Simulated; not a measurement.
# Mo8P5, PBE: a self-consistent calculation at fixed positions

Program: an electronic-structure code (development build), plane waves with its own PAW datasets. The cell is a slab in vacuum. It was generated, and needn't be a real material.

## Input

Lengths are in Å, energies in eV and positions fractional. Keys for the starting density, mixing and convergence are left out.

```yaml
crystal:
  lattice:
    - [6.709444, 0.0, 0.0]
    - [3.33688, -9.607263, 0.0]
    - [0.0, 0.0, 10.086783]
  atoms:
    - { symbol: Mo, position: [0.12603, 0.509445, 0.024332] }
    - { symbol: P, position: [0.596991, 0.736369, 0.296255] }
    - { symbol: Mo, position: [0.588601, 0.265112, 0.111234] }
    - { symbol: Mo, position: [0.761742, 0.506792, 0.198376] }
    - { symbol: P, position: [0.976441, 0.247386, 0.106046] }
    - { symbol: Mo, position: [0.373632, 0.015303, 0.187971] }
    - { symbol: P, position: [0.623907, 0.023508, 0.008379] }
    - { symbol: Mo, position: [0.34169, 0.741907, 0.122485] }
    - { symbol: Mo, position: [0.201569, 0.31194, 0.268794] }
    - { symbol: Mo, position: [0.769976, 0.791401, 0.088133] }
    - { symbol: P, position: [0.391403, 0.492637, 0.20286] }
    - { symbol: P, position: [0.018645, 0.886935, 0.237837] }
    - { symbol: Mo, position: [0.989625, 0.010193, 0.024214] }
kpoints:
  mp_grid: { grid: [3, 2, 1], shift: [0.5, 0.0, 0.0] }
magnetization:
  spin_polarized: false
scf:
  occupations: { method: fermi_dirac }
  lower_state_search: "off"
hamiltonian:
  pseudopotentials: { kind: paw }
  xc: pbe
basis:
  ecutwfc: 420
```

## Result

- Free energy: -43410.2498 eV per cell, -3339.2500 eV per atom (its zero depends on the PAW datasets)
- Energy extrapolated to zero smearing: -43409.8985 eV per cell
- Valence electrons: 137
- k-points at the start of the run: 4
- Spin: not polarised

Electrons near each atom are the smooth valence density's integral over a sphere (radii in Å: Mo 1.40, P 1.39). The spheres may overlap, only waves up to 11 Å⁻¹ are summed, and the values aren't ionic charges.

| Atom | Electrons |
|---|---|
| Mo 1 | 12.23 |
| P 2 | 4.54 |
| Mo 3 | 12.37 |
| Mo 4 | 12.39 |
| P 5 | 4.55 |
| Mo 6 | 12.26 |
| P 7 | 4.73 |
| Mo 8 | 12.46 |
| Mo 9 | 12.38 |
| Mo 10 | 12.43 |
| P 11 | 4.73 |
| P 12 | 4.40 |
| Mo 13 | 12.49 |

Long-wave Fourier components of the smooth valence density, as its integral over the cell times exp(-iG·r), in electrons:

| h k l | d, Å | Re | Im |
|---|---|---|---|
| 0 0 1 | 10.087 | 72.9 | -82.8 |
| 0 1 0 | 9.607 | -0.39 | 2.04 |
| 0 1 1 | 6.957 | 4.82 | 11.0 |
| 0 1 -1 | 6.957 | 6.96 | 0.07 |
| 1 0 0 | 6.338 | -0.20 | -4.67 |
| 1 1 0 | 6.331 | -9.26 | -0.84 |
| 1 0 1 | 5.367 | 0.08 | 13.1 |
| 1 0 -1 | 5.367 | 11.5 | -6.18 |
| 1 1 1 | 5.362 | -7.21 | 20.3 |
| 1 1 -1 | 5.362 | 16.1 | 0.14 |
| 0 0 2 | 5.043 | -4.17 | -55.4 |
| 0 2 0 | 4.804 | 4.60 | 10.2 |
| 1 -1 0 | 4.637 | 4.81 | 1.57 |
| 1 2 0 | 4.629 | 17.7 | 0.45 |

This state isn't known to be the ground state.
